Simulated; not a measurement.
# Cu2CaSb2, a composed functional: a self-consistent calculation at fixed positions

Program: an electronic-structure code (development build), plane waves with its own PAW datasets. The cell is a known structure type with other elements put in, at an estimated volume. It was generated, and needn't be a real material.

## Input

Lengths are in Å, energies in eV and positions fractional. Keys for the starting density, mixing and convergence are left out.

```yaml
crystal:
  lattice:
    - [4.463651, 0.0, 0.0]
    - [-2.231826, 3.865636, 0.0]
    - [0.0, 0.0, 7.50207]
  atoms:
    - { symbol: Cu, position: [0.3333, 0.6667, 0.6307], spin: 1.0 }
    - { symbol: Cu, position: [0.6667, 0.3333, 0.3693], spin: 1.0 }
    - { symbol: Ca, position: [0.0, 0.0, 0.0], spin: 0.0 }
    - { symbol: Sb, position: [0.3333, 0.6667, 0.2571], spin: 0.0 }
    - { symbol: Sb, position: [0.6667, 0.3333, 0.7429], spin: 0.0 }
kpoints:
  mp_grid: { grid: [3, 3, 1], shift: [0, 0, 0] }
magnetization:
  spin_polarized: true
scf:
  occupations: { method: fermi_dirac, width: 0.0197 }
hamiltonian:
  pseudopotentials: { kind: paw }
  xc:
    exchange: hjs_pbesol
    correlation: pbesol
    exx: { coeff: 0.203, omega: 0.259 }
basis:
  ecutwfc: 420
```

## Result

The hybrid ran on the mesh above. Its free energy and density were then corrected to a 5×5×3 mesh, by adding the change that a PBEsol run showed between the two meshes.

- Free energy: -27850.2344 eV per cell, -5570.0469 eV per atom (its zero depends on the PAW datasets)
- Valence electrons: 78
- k-points at the start of the run: 4
- Spin: collinear, with every site's spin moment under 0.01 μB

Electrons near each atom are the smooth valence density's integral over a sphere (radii in Å: Cu 1.40, Ca 1.40, Sb 1.40). The spheres may overlap, only waves up to 11 Å⁻¹ are summed, and the values aren't ionic charges.

| Atom | Electrons |
|---|---|
| Cu 1 | 18.35 |
| Cu 2 | 18.35 |
| Ca 3 | 8.40 |
| Sb 4 | 13.13 |
| Sb 5 | 13.13 |

Long-wave Fourier components of the smooth valence density, as its integral over the cell times exp(-iG·r), in electrons:

| h k l | d, Å | Re | Im |
|---|---|---|---|
| 0 0 1 | 7.502 | -17.1 | 0.00 |
| 1 -1 0 | 3.866 | -20.0 | 0.00 |
| 0 1 0 | 3.866 | -20.0 | 0.00 |
| 1 0 0 | 3.866 | -20.0 | 0.00 |
| 0 0 2 | 3.751 | -16.5 | 0.00 |
| 1 -1 1 | 3.436 | 14.5 | 0.00 |
| 1 -1 -1 | 3.436 | 19.5 | 0.00 |
| 0 1 1 | 3.436 | 14.5 | 0.00 |
| 0 1 -1 | 3.436 | 19.5 | 0.00 |
| 1 0 1 | 3.436 | 19.5 | 0.00 |
| 1 0 -1 | 3.436 | 14.5 | 0.00 |
| 1 -1 2 | 2.692 | 36.8 | 0.00 |
| 1 -1 -2 | 2.692 | -8.57 | 0.00 |
| 0 1 2 | 2.692 | 36.8 | 0.00 |

This state isn't known to be the ground state.
